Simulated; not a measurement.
# PtPb2, a composed functional: a self-consistent calculation at fixed positions

Program: an electronic-structure code (development build), plane waves with its own PAW datasets. The cell is a known structure type with other elements put in, then strained and with its atoms displaced. It was generated, and needn't be a real material.

## Input

Lengths are in Å, energies in eV and positions fractional. Keys for the starting density, mixing and convergence are left out.

```yaml
crystal:
  lattice:
    - [0.016917, 3.577852, 3.540668]
    - [3.541866, 0.090305, 3.46728]
    - [3.574835, 3.537434, 0.057335]
  atoms:
    - { symbol: Pt, position: [0.959247, 0.988145, 0.98473] }
    - { symbol: Pb, position: [0.296234, 0.215675, 0.210893] }
    - { symbol: Pb, position: [0.729291, 0.77301, 0.737983] }
kpoints:
  mp_grid: { grid: [5, 5, 5], shift: [0.0, 0.5, 0.0] }
magnetization:
  spin_polarized: false
scf:
  occupations: { method: methfessel_paxton, width: 0.0307 }
  lower_state_search: "off"
hamiltonian:
  pseudopotentials: { kind: paw }
  xc:
    exchange: { pbe: { weight: 1.0, kappa: 1.275, mu: 0.2438 } }
    correlation: pbesol
basis:
  ecutwfc: 420
```

## Result

- Free energy: -36543.6135 eV per cell, -12181.2045 eV per atom (its zero depends on the PAW datasets)
- Energy extrapolated to zero smearing: -36543.6135 eV per cell
- Valence electrons: 46
- k-points at the start of the run: 63
- Spin: not polarised

Electrons near each atom are the smooth valence density's integral over a sphere (radii in Å: Pt 1.40, Pb 1.40). The spheres may overlap, only waves up to 11 Å⁻¹ are summed, and the values aren't ionic charges.

| Atom | Electrons |
|---|---|
| Pt 1 | 16.89 |
| Pb 2 | 11.99 |
| Pb 3 | 11.97 |

Long-wave Fourier components of the smooth valence density, as its integral over the cell times exp(-iG·r), in electrons:

| h k l | d, Å | Re | Im |
|---|---|---|---|
| 1 1 1 | 4.119 | 11.4 | 5.58 |
| 1 0 0 | 4.093 | 9.22 | 3.81 |
| 0 0 1 | 4.029 | 15.1 | 1.55 |
| 0 1 0 | 3.979 | 16.8 | 1.12 |
| 0 1 1 | 3.550 | -4.18 | -1.16 |
| 1 0 1 | 3.510 | -5.46 | 2.88 |
| 1 1 0 | 3.474 | -5.48 | 4.73 |
| 2 1 1 | 2.517 | 18.9 | 6.13 |
| 1 1 2 | 2.514 | 19.3 | 7.76 |
| 1 0 -1 | 2.489 | 19.8 | -1.28 |
| 1 -1 0 | 2.478 | 19.6 | 0.35 |
| 1 2 1 | 2.476 | 19.1 | 5.98 |
| 0 1 -1 | 2.424 | 20.0 | -1.62 |
| 1 2 2 | 2.147 | 8.79 | 4.92 |

This state isn't known to be the ground state.
